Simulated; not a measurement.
# Sb2K6, PBE: a self-consistent calculation at fixed positions

Program: an electronic-structure code (development build), plane waves with its own PAW datasets. The cell is a known structure type with other elements put in, at an estimated volume. It was generated, and needn't be a real material.

## Input

Lengths are in Å, energies in eV and positions fractional. Keys for the starting density, mixing and convergence are left out.

```yaml
crystal:
  lattice:
    - [6.236016, 0.0, 0.0]
    - [0.0, 6.236016, 0.0]
    - [0.0, 0.0, 6.236016]
  atoms:
    - { symbol: Sb, position: [0.0, 0.0, 0.0] }
    - { symbol: Sb, position: [0.5, 0.5, 0.5] }
    - { symbol: K, position: [0.25, 0.0, 0.5] }
    - { symbol: K, position: [0.5, 0.75, 0.0] }
    - { symbol: K, position: [0.75, 0.0, 0.5] }
    - { symbol: K, position: [0.5, 0.25, 0.0] }
    - { symbol: K, position: [0.0, 0.5, 0.75] }
    - { symbol: K, position: [0.0, 0.5, 0.25] }
kpoints:
  mp_grid: { grid: [3, 3, 3], shift: [0.0, 0.0, 0.0] }
magnetization:
  spin_polarized: false
scf:
  occupations: { method: fermi_dirac }
  lower_state_search: "off"
hamiltonian:
  pseudopotentials: { kind: paw }
  xc: pbe
basis:
  ecutwfc: 420
```

## Result

- Free energy: -22197.4647 eV per cell, -2774.6831 eV per atom (its zero depends on the PAW datasets)
- Energy extrapolated to zero smearing: -22197.4645 eV per cell
- Valence electrons: 84
- k-points at the start of the run: 4
- Spin: not polarised

Electrons near each atom are the smooth valence density's integral over a sphere (radii in Å: Sb 1.40, K 1.40). The spheres may overlap, only waves up to 11 Å⁻¹ are summed, and the values aren't ionic charges.

| Atom | Electrons |
|---|---|
| Sb 1 | 13.21 |
| Sb 2 | 13.21 |
| K 3 | 7.90 |
| K 4 | 7.90 |
| K 5 | 7.90 |
| K 6 | 7.90 |
| K 7 | 7.90 |
| K 8 | 7.90 |

Long-wave Fourier components of the smooth valence density, as its integral over the cell times exp(-iG·r), in electrons:

| h k l | d, Å | Re | Im |
|---|---|---|---|
| 0 1 1 | 4.410 | 10.4 | 0.00 |
| 0 1 -1 | 4.410 | 10.4 | 0.00 |
| 1 0 1 | 4.410 | 10.4 | 0.00 |
| 1 0 -1 | 4.410 | 10.4 | 0.00 |
| 1 1 0 | 4.410 | 10.4 | 0.00 |
| 1 -1 0 | 4.410 | 10.4 | 0.00 |
| 0 0 2 | 3.118 | 28.5 | 0.00 |
| 0 2 0 | 3.118 | 28.5 | 0.00 |
| 2 0 0 | 3.118 | 28.5 | 0.00 |
| 0 1 2 | 2.789 | 18.9 | 0.00 |
| 0 1 -2 | 2.789 | 18.9 | 0.00 |
| 0 2 1 | 2.789 | -18.9 | 0.00 |
| 0 2 -1 | 2.789 | -18.9 | 0.00 |
| 1 0 2 | 2.789 | -18.9 | 0.00 |

This state isn't known to be the ground state.
